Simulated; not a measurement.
# EuCs2F6Ga, a composed functional: a self-consistent calculation at fixed positions

Program: an electronic-structure code (development build), plane waves with its own PAW datasets. The cell is a known structure type with other elements put in, at an estimated volume. It was generated, and needn't be a real material.

## Input

Lengths are in Å, energies in eV and positions fractional. Keys for the starting density, mixing and convergence are left out.

```yaml
crystal:
  lattice:
    - [3.259292, 5.645256, 0.0]
    - [-3.259292, 5.645256, 0.0]
    - [0.0, 0.0, 5.305411]
  atoms:
    - { symbol: Eu, position: [0.0, 0.0, 0.5] }
    - { symbol: Cs, position: [0.3333, 0.3333, 0.2699] }
    - { symbol: Cs, position: [0.6666, 0.6667, 0.7301] }
    - { symbol: F, position: [0.1388, 0.1392, 0.7618] }
    - { symbol: F, position: [0.722, 0.1388, 0.7618] }
    - { symbol: F, position: [0.1392, 0.722, 0.7618] }
    - { symbol: F, position: [0.278, 0.8608, 0.2382] }
    - { symbol: F, position: [0.8608, 0.8612, 0.2382] }
    - { symbol: F, position: [0.8612, 0.278, 0.2382] }
    - { symbol: Ga, position: [0.0, 0.0, 0.0] }
kpoints:
  mp_grid: { grid: [3, 3, 4], shift: [0.0, 0.0, 0.0] }
magnetization:
  spin_polarized: false
scf:
  occupations: { method: fermi_dirac }
  lower_state_search: standard
hamiltonian:
  pseudopotentials: { kind: paw }
  xc: { exchange: r2scan, correlation: pbesol }
basis:
  ecutwfc: 500
```

## Result

- Free energy: -28848.0727 eV per cell, -2884.8073 eV per atom (its zero depends on the PAW datasets)
- Energy extrapolated to zero smearing: -28848.0071 eV per cell
- Valence electrons: 90
- k-points at the start of the run: 14
- Spin: not polarised

Electrons near each atom are the smooth valence density's integral over a sphere (radii in Å: Eu 1.40, Cs 1.40, F 0.96, Ga 1.40). The spheres may overlap, only waves up to 11 Å⁻¹ are summed, and the values aren't ionic charges.

| Atom | Electrons |
|---|---|
| Eu 1 | 15.55 |
| Cs 2 | 6.68 |
| Cs 3 | 6.68 |
| F 4 | 6.82 |
| F 5 | 6.82 |
| F 6 | 6.82 |
| F 7 | 6.82 |
| F 8 | 6.82 |
| F 9 | 6.82 |
| Ga 10 | 12.79 |

Long-wave Fourier components of the smooth valence density, as its integral over the cell times exp(-iG·r), in electrons:

| h k l | d, Å | Re | Im |
|---|---|---|---|
| 0 1 0 | 5.645 | 33.8 | 0.00 |
| 1 0 0 | 5.645 | 33.8 | 0.00 |
| 1 1 0 | 5.645 | 33.8 | 0.00 |
| 0 0 1 | 5.305 | -0.95 | 0.00 |
| 0 1 1 | 3.866 | -0.89 | 0.00 |
| 0 1 -1 | 3.866 | 0.92 | 0.00 |
| 1 0 1 | 3.866 | -0.89 | 0.00 |
| 1 0 -1 | 3.866 | 0.92 | 0.00 |
| 1 1 1 | 3.866 | 0.92 | 0.00 |
| 1 1 -1 | 3.866 | -0.89 | 0.00 |
| 1 2 0 | 3.259 | 18.4 | 0.06 |
| 1 -1 0 | 3.259 | 18.4 | 0.06 |
| 2 1 0 | 3.259 | 18.4 | -0.05 |
| 0 2 0 | 2.823 | 1.61 | 0.00 |

This state isn't known to be the ground state.
